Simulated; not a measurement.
# S4Cl4Nb2, PBE: a self-consistent calculation at fixed positions

Program: an electronic-structure code (development build), plane waves with its own PAW datasets. The cell is strained, with displaced atoms. It was generated, and needn't be a real material.

## Input

Lengths are in Å, energies in eV and positions fractional. Keys for the starting density, mixing and convergence are left out.

```yaml
crystal:
  lattice:
    - [-0.754742, 0.019677, 6.427013]
    - [-0.323665, -5.696268, 3.202527]
    - [6.213372, -0.051068, 3.250763]
  atoms:
    - { symbol: S, position: [0.856015, 0.019582, 0.311545] }
    - { symbol: S, position: [0.142971, 0.007422, 0.668713] }
    - { symbol: Cl, position: [0.463207, 0.549461, 0.221823] }
    - { symbol: Cl, position: [0.00307, 0.559189, 0.754392] }
    - { symbol: Cl, position: [0.600002, 0.398351, 0.758514] }
    - { symbol: Cl, position: [0.003968, 0.420466, 0.242015] }
    - { symbol: Nb, position: [0.157383, 0.729948, 9.8e-05] }
    - { symbol: Nb, position: [0.82885, 0.285719, 0.01148] }
    - { symbol: S, position: [0.668645, 0.001003, 0.117835] }
    - { symbol: S, position: [0.357769, 0.966282, 0.838481] }
kpoints:
  mp_grid: { grid: [4, 3, 3], shift: [0.0, 0.0, 0.0] }
magnetization:
  spin_polarized: false
scf:
  occupations: { method: fermi_dirac }
  lower_state_search: "off"
hamiltonian:
  pseudopotentials: { kind: paw }
  xc: pbe
basis:
  ecutwfc: 420
```

## Result

- Free energy: -17039.0181 eV per cell, -1703.9018 eV per atom (its zero depends on the PAW datasets)
- Energy extrapolated to zero smearing: -17038.9988 eV per cell
- Valence electrons: 78
- k-points at the start of the run: 19
- Spin: not polarised

Electrons near each atom are the smooth valence density's integral over a sphere (radii in Å: S 1.32, Cl 1.28, Nb 1.40). The spheres may overlap, only waves up to 11 Å⁻¹ are summed, and the values aren't ionic charges.

| Atom | Electrons |
|---|---|
| S 1 | 5.32 |
| S 2 | 5.37 |
| Cl 3 | 6.31 |
| Cl 4 | 6.17 |
| Cl 5 | 6.22 |
| Cl 6 | 6.18 |
| Nb 7 | 11.13 |
| Nb 8 | 11.35 |
| S 9 | 5.34 |
| S 10 | 5.49 |

Long-wave Fourier components of the smooth valence density, as the integral over the cell of the density times exp(-iG·r), in electrons:

| h k l | d, Å | Re | Im |
|---|---|---|---|
| 0 0 1 | 6.549 | 25.8 | -0.02 |
| 0 1 0 | 5.705 | -5.54 | -2.04 |
| 1 0 0 | 5.368 | 12.3 | 2.69 |
| 1 1 0 | 5.315 | 17.9 | -1.48 |
| 1 1 1 | 4.988 | 17.2 | -0.36 |
| 1 0 1 | 4.972 | 11.9 | 1.20 |
| 0 1 1 | 4.341 | -4.26 | 1.79 |
| 0 1 -1 | 4.264 | -1.34 | -0.12 |
| 1 0 -1 | 3.638 | -2.20 | 1.76 |
| 1 1 -1 | 3.598 | 4.58 | 1.96 |
| 1 1 2 | 3.304 | 9.29 | 0.31 |
| 1 0 2 | 3.282 | 6.35 | -0.49 |
| 0 0 2 | 3.275 | -5.51 | -2.96 |
| 1 -1 0 | 3.237 | -16.0 | -1.50 |

This state isn't known to be the ground state.
